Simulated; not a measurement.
# Gd3Ag3Ge3, a composed functional: a self-consistent calculation at fixed positions

Program: an electronic-structure code (development build), plane waves with its own PAW datasets. The cell is strained, with displaced atoms. It was generated, and needn't be a real material.

## Input

Lengths are in Å, energies in eV and positions fractional. Keys for the starting density, mixing and convergence are left out.

```yaml
crystal:
  lattice:
    - [7.133046, 0.16343, -0.084959]
    - [-3.424988, 6.155576, 0.17795]
    - [-0.050203, 0.092434, 4.135844]
  atoms:
    - { symbol: Gd, position: [0.407035, 0.029706, 0.01894] }
    - { symbol: Gd, position: [0.567175, 0.587888, 0.010107] }
    - { symbol: Gd, position: [0.004531, 0.433357, 0.989993] }
    - { symbol: Ag, position: [0.745944, 0.000183, 0.505394] }
    - { symbol: Ag, position: [0.229247, 0.28025, 0.509314] }
    - { symbol: Ag, position: [0.016779, 0.763773, 0.545734] }
    - { symbol: Ge, position: [0.646549, 0.326251, 0.522042] }
    - { symbol: Ge, position: [0.3138, 0.684749, 0.535082] }
    - { symbol: Ge, position: [0.011439, 0.007275, 0.952593] }
kpoints:
  mp_grid: { grid: [3, 3, 4], shift: [0.0, 0.0, 0.0] }
magnetization:
  spin_polarized: false
scf:
  occupations: { method: fermi_dirac }
  lower_state_search: standard
hamiltonian:
  pseudopotentials: { kind: paw }
  xc: { exchange: r2scan, correlation: pbesol }
basis:
  ecutwfc: 500
```

## Result

- Free energy: -63815.5998 eV per cell, -7090.6222 eV per atom (its zero depends on the PAW datasets)
- Energy extrapolated to zero smearing: -63815.3891 eV per cell
- Valence electrons: 153
- k-points at the start of the run: 19
- Spin: not polarised

Electrons near each atom are the smooth valence density's integral over a sphere (radii in Å: Gd 1.40, Ag 1.40, Ge 1.40). The spheres may overlap, only waves up to 11 Å⁻¹ are summed, and the values aren't ionic charges.

| Atom | Electrons |
|---|---|
| Gd 1 | 15.92 |
| Gd 2 | 15.87 |
| Gd 3 | 15.90 |
| Ag 4 | 18.15 |
| Ag 5 | 18.25 |
| Ag 6 | 18.30 |
| Ge 7 | 13.19 |
| Ge 8 | 13.32 |
| Ge 9 | 13.19 |

Long-wave Fourier components of the smooth valence density, as its integral over the cell times exp(-iG·r), in electrons:

| h k l | d, Å | Re | Im |
|---|---|---|---|
| 1 0 0 | 6.313 | 7.23 | -6.82 |
| 0 1 0 | 6.228 | 4.99 | -1.04 |
| 1 -1 0 | 6.065 | 4.19 | 0.69 |
| 0 0 1 | 4.132 | -17.1 | 11.6 |
| 1 1 0 | 3.662 | 4.70 | 10.4 |
| 2 -1 0 | 3.563 | 1.85 | -1.79 |
| 1 -2 0 | 3.517 | 1.72 | 3.25 |
| 0 1 1 | 3.517 | -6.13 | -0.34 |
| 1 -1 -1 | 3.486 | 0.00 | -5.93 |
| 1 0 1 | 3.457 | -1.51 | 7.59 |
| 1 0 -1 | 3.457 | -4.51 | -8.19 |
| 0 1 -1 | 3.374 | 0.79 | -1.73 |
| 1 -1 1 | 3.348 | 3.50 | -3.55 |
| 2 0 0 | 3.156 | 9.71 | -9.47 |

This state isn't known to be the ground state.
